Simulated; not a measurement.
# Cs2La2Zn2Te6, a composed functional: a self-consistent calculation at fixed positions

Program: an electronic-structure code (development build), plane waves with its own PAW datasets. The cell is a slab in vacuum. It was generated, and needn't be a real material.

## Input

Lengths are in Å, energies in eV and positions fractional. Keys for the starting density, mixing and convergence are left out.

```yaml
crystal:
  lattice:
    - [4.605326, 0.0, 0.0]
    - [-1.731286, -14.877935, 0.0]
    - [0.0, 0.0, 22.78510306]
  atoms:
    - { symbol: Cs, position: [0.140374, 0.883449, 0.45348604] }
    - { symbol: Cs, position: [0.485576, 0.524591, 0.59312179] }
    - { symbol: La, position: [0.820528, 0.207112, 0.52893831] }
    - { symbol: La, position: [0.967224, 0.522187, 0.37305076] }
    - { symbol: Zn, position: [0.164234, 0.075426, 0.62285317] }
    - { symbol: Zn, position: [0.376435, 0.349801, 0.42320898] }
    - { symbol: Te, position: [0.275448, 0.235103, 0.62694924] }
    - { symbol: Te, position: [0.076366, 0.752477, 0.6159796] }
    - { symbol: Te, position: [0.308866, 0.153966, 0.42518991] }
    - { symbol: Te, position: [0.532498, 0.662577, 0.43595076] }
    - { symbol: Te, position: [0.723362, 0.006963, 0.57432232] }
    - { symbol: Te, position: [0.917902, 0.409733, 0.49318433] }
kpoints:
  mp_grid: { grid: [4, 2, 1], shift: [0.5, 0.5, 0.0] }
magnetization:
  spin_polarized: false
scf:
  occupations: { method: fermi_dirac }
  lower_state_search: "off"
hamiltonian:
  pseudopotentials: { kind: paw }
  xc: { exchange: rpbe, correlation: lda }
efield:
  axis: 3
  dipole_correction: true
  amplitude: 0.247
basis:
  ecutwfc: 420
```

## Result

- Free energy: -73152.1371 eV per cell, -6096.0114 eV per atom (its zero depends on the PAW datasets)
- Energy extrapolated to zero smearing: -73151.9585 eV per cell
- Valence electrons: 160
- k-points at the start of the run: 4
- Spin: not polarised

Electrons near each atom are the smooth valence density's integral over a sphere (radii in Å: Cs 1.40, La 1.40, Zn 1.40, Te 1.40). The spheres may overlap, only waves up to 11 Å⁻¹ are summed, and the values aren't ionic charges.

| Atom | Electrons |
|---|---|
| Cs 1 | 6.69 |
| Cs 2 | 6.69 |
| La 3 | 8.18 |
| La 4 | 8.12 |
| Zn 5 | 11.29 |
| Zn 6 | 10.95 |
| Te 7 | 14.28 |
| Te 8 | 13.93 |
| Te 9 | 14.11 |
| Te 10 | 14.10 |
| Te 11 | 14.24 |
| Te 12 | 14.24 |

Long-wave Fourier components of the smooth valence density, as the integral over the cell of the density times exp(-iG·r), in electrons:

| h k l | d, Å | Re | Im |
|---|---|---|---|
| 0 0 1 | 22.785 | -134 | 14.2 |
| 0 1 0 | 14.878 | -1.02 | -25.1 |
| 0 1 1 | 12.457 | 4.47 | 41.5 |
| 0 1 -1 | 12.457 | -1.35 | 2.14 |
| 0 0 2 | 11.393 | 71.7 | -16.5 |
| 0 1 2 | 9.045 | -6.37 | -43.3 |
| 0 1 -2 | 9.045 | -0.52 | 15.5 |
| 0 0 3 | 7.595 | -3.65 | 3.21 |
| 0 2 0 | 7.439 | -8.95 | -17.7 |
| 0 2 1 | 7.072 | 11.1 | 5.56 |
| 0 2 -1 | 7.072 | 1.28 | 18.3 |
| 0 1 3 | 6.765 | 6.70 | 31.6 |
| 0 1 -3 | 6.765 | 6.82 | -19.9 |
| 0 2 2 | 6.229 | -6.11 | 6.13 |

This state isn't known to be the ground state.
